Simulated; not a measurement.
# Si4Mg4La2, PBE: a self-consistent calculation at fixed positions

Program: an electronic-structure code (development build), plane waves with its own PAW datasets. The cell is a known structure type with other elements put in, at an estimated volume. It was generated, and needn't be a real material.

## Input

Lengths are in Å, energies in eV and positions fractional. Keys for the starting density, mixing and convergence are left out.

```yaml
crystal:
  lattice:
    - [0.0, 4.190083, 0.0]
    - [4.281703, 0.0, 0.0]
    - [2.140852, 2.095042, -10.632998]
  atoms:
    - { symbol: Si, position: [0.606, 0.356, 0.288] }
    - { symbol: Si, position: [0.394, 0.644, 0.712] }
    - { symbol: Mg, position: [0.9629, 0.7129, 0.5742] }
    - { symbol: Mg, position: [0.0371, 0.2871, 0.4258] }
    - { symbol: Mg, position: [0.4619, 0.2119, 0.5762] }
    - { symbol: Mg, position: [0.5381, 0.7881, 0.4238] }
    - { symbol: La, position: [0.165, 0.915, 0.17] }
    - { symbol: La, position: [0.835, 0.085, 0.83] }
    - { symbol: Si, position: [0.716, 0.466, 0.068] }
    - { symbol: Si, position: [0.284, 0.534, 0.932] }
kpoints:
  mp_grid: { grid: [5, 4, 2], shift: [0.5, 0.0, 0.5] }
magnetization:
  spin_polarized: false
scf:
  occupations: { method: fermi_dirac, width: 0.1028 }
  lower_state_search: "off"
hamiltonian:
  pseudopotentials: { kind: paw }
  xc: pbe
basis:
  ecutwfc: 420
```

## Result

- Free energy: -22740.6463 eV per cell, -2274.0646 eV per atom (its zero depends on the PAW datasets)
- Energy extrapolated to zero smearing: -22740.5730 eV per cell
- Valence electrons: 78
- k-points at the start of the run: 20
- Spin: not polarised

Electrons near each atom are the smooth valence density's integral over a sphere (radii in Å: Si 1.40, Mg 1.40, La 1.40). The spheres may overlap, only waves up to 11 Å⁻¹ are summed, and the values aren't ionic charges.

| Atom | Electrons |
|---|---|
| Si 1 | 3.56 |
| Si 2 | 3.56 |
| Mg 3 | 9.38 |
| Mg 4 | 9.38 |
| Mg 5 | 9.37 |
| Mg 6 | 9.37 |
| La 7 | 8.25 |
| La 8 | 8.25 |
| Si 9 | 3.42 |
| Si 10 | 3.42 |

Long-wave Fourier components of the smooth valence density, as its integral over the cell times exp(-iG·r), in electrons:

| h k l | d, Å | Re | Im |
|---|---|---|---|
| 0 0 1 | 10.633 | -19.7 | 0.00 |
| 0 0 2 | 5.316 | 10.9 | 0.00 |
| 0 1 0 | 4.197 | 4.17 | 0.00 |
| 0 1 1 | 4.197 | 4.17 | 0.00 |
| 1 0 0 | 4.111 | 2.09 | 0.00 |
| 1 0 1 | 4.111 | -2.09 | 0.00 |
| 0 1 -1 | 3.665 | -0.04 | 0.00 |
| 0 1 2 | 3.665 | -0.04 | 0.00 |
| 1 0 -1 | 3.607 | 6.89 | 0.00 |
| 1 0 2 | 3.607 | -6.88 | 0.00 |
| 0 0 3 | 3.544 | -11.8 | 0.00 |
| 0 1 3 | 3.018 | -7.57 | 0.00 |
| 0 1 -2 | 3.018 | -7.58 | 0.00 |
| 1 0 3 | 2.985 | -4.28 | 0.00 |

This state isn't known to be the ground state.
